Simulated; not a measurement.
# Si2Re, HSE06: a self-consistent calculation at fixed positions

Program: an electronic-structure code (development build), plane waves with its own PAW datasets. The cell is a known structure type with other elements put in, at an estimated volume. It was generated, and needn't be a real material.

## Input

Lengths are in Å, energies in eV and positions fractional. Keys for the starting density, mixing and convergence are left out.

```yaml
crystal:
  lattice:
    - [3.59154, 0.0, 0.0]
    - [-1.79577, 3.110367, 0.0]
    - [0.0, 0.0, 3.862071]
  atoms:
    - { symbol: Si, position: [0.3333, 0.6667, 0.5] }
    - { symbol: Si, position: [0.6666, 0.3333, 0.5] }
    - { symbol: Re, position: [0.0, 0.0, 0.0], spin: 2.0 }
kpoints:
  mp_grid: { grid: [6, 6, 5], shift: [0, 0, 0] }
magnetization:
  spin_polarized: true
scf:
  occupations: { method: fermi_dirac }
hamiltonian:
  pseudopotentials: { kind: paw }
  xc: hse06
basis:
  ecutwfc: 420
```

## Result

- Free energy: -12136.9514 eV per cell, -4045.6505 eV per atom (its zero depends on the PAW datasets)
- Energy extrapolated to zero smearing: -12136.9308 eV per cell
- Valence electrons: 23
- k-points at the start of the run: 39
- Spin: collinear
- Total spin moment of the cell: about -2.4 μB

Electrons near each atom are the smooth valence density's integral over a sphere (radii in Å: Si 1.40, Re 1.40). The spheres may overlap, only waves up to 11 Å⁻¹ are summed, and the values aren't ionic charges. The spin moments are the program's own, from other spheres that don't overlap.

| Atom | Electrons | Spin moment, μB |
|---|---|---|
| Si 1 | 4.38 | -0.02 |
| Si 2 | 4.38 | -0.02 |
| Re 3 | 13.47 | -2.00 |

Long-wave Fourier components of the smooth valence density, as the integral over the cell of the density times exp(-iG·r), in electrons:

| h k l | d, Å | Re | Im |
|---|---|---|---|
| 0 0 1 | 3.862 | 6.47 | 0.00 |
| 0 1 0 | 3.110 | 7.33 | 0.00 |
| 1 0 0 | 3.110 | 7.33 | 0.00 |
| 1 -1 0 | 3.110 | 7.33 | 0.00 |
| 0 1 1 | 2.422 | 6.74 | 0.00 |
| 0 1 -1 | 2.422 | 6.74 | 0.00 |
| 1 0 1 | 2.422 | 6.74 | 0.00 |
| 1 0 -1 | 2.422 | 6.74 | 0.00 |
| 1 -1 1 | 2.422 | 6.74 | 0.00 |
| 1 -1 -1 | 2.422 | 6.74 | 0.00 |
| 0 0 2 | 1.931 | 4.31 | 0.00 |
| 1 1 0 | 1.796 | 3.29 | 0.00 |
| 1 -2 0 | 1.796 | 3.29 | 0.00 |
| 2 -1 0 | 1.796 | 3.29 | 0.00 |

This state isn't known to be the ground state.
